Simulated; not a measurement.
# K2I2F2, PBE: a self-consistent calculation at fixed positions

Program: an electronic-structure code (development build), plane waves with its own PAW datasets. The cell is a known structure type with other elements put in, then strained and with its atoms displaced. It was generated, and needn't be a real material.

## Input

Lengths are in Å, energies in eV and positions fractional. Keys for the starting density, mixing and convergence are left out.

```yaml
crystal:
  lattice:
    - [4.655923, -0.014009, -0.005199]
    - [-0.014009, 4.681737, -0.013047]
    - [-0.008895, -0.022321, 7.947522]
  atoms:
    - { symbol: K, position: [0.3107, 0.311107, 0.154677] }
    - { symbol: K, position: [0.747816, 0.723076, 0.824753] }
    - { symbol: I, position: [0.233061, 0.263617, 0.635116] }
    - { symbol: I, position: [0.763106, 0.756327, 0.337953] }
    - { symbol: F, position: [0.753302, 0.288457, 0.991607] }
    - { symbol: F, position: [0.267704, 0.736801, 0.983367] }
kpoints:
  mp_grid: { grid: [4, 4, 3], shift: [0.0, 0.0, 0.0] }
magnetization:
  spin_polarized: false
scf:
  occupations: { method: fermi_dirac }
  lower_state_search: "off"
hamiltonian:
  pseudopotentials: { kind: paw }
  xc: pbe
basis:
  ecutwfc: 420
```

## Result

- Free energy: -19720.8578 eV per cell, -3286.8096 eV per atom (its zero depends on the PAW datasets)
- Energy extrapolated to zero smearing: -19720.7010 eV per cell
- Valence electrons: 66
- k-points at the start of the run: 26
- Spin: not polarised

Electrons near each atom are the smooth valence density's integral over a sphere (radii in Å: K 1.40, I 1.40, F 0.96). The spheres may overlap, only waves up to 11 Å⁻¹ are summed, and the values aren't ionic charges.

| Atom | Electrons |
|---|---|
| K 1 | 7.88 |
| K 2 | 7.87 |
| I 3 | 14.93 |
| I 4 | 14.93 |
| F 5 | 6.61 |
| F 6 | 6.61 |

Long-wave Fourier components of the smooth valence density, as its integral over the cell times exp(-iG·r), in electrons:

| h k l | d, Å | Re | Im |
|---|---|---|---|
| 0 0 1 | 7.947 | 3.51 | 0.05 |
| 0 1 0 | 4.682 | -6.39 | 0.60 |
| 1 0 0 | 4.656 | -0.68 | 0.55 |
| 0 1 -1 | 4.044 | -12.5 | 1.65 |
| 0 1 1 | 4.024 | 5.77 | 0.96 |
| 1 0 -1 | 4.021 | -12.9 | -0.64 |
| 1 0 1 | 4.013 | 6.33 | 3.18 |
| 0 0 2 | 3.974 | -0.62 | -0.01 |
| 1 -1 0 | 3.311 | 21.1 | 0.62 |
| 1 1 0 | 3.291 | -19.5 | 2.22 |
| 1 -1 1 | 3.059 | -18.9 | -3.31 |
| 1 -1 -1 | 3.054 | -16.5 | 0.18 |
| 1 1 -1 | 3.047 | 13.5 | -0.92 |
| 0 1 -2 | 3.038 | 27.6 | -6.57 |

This state isn't known to be the ground state.
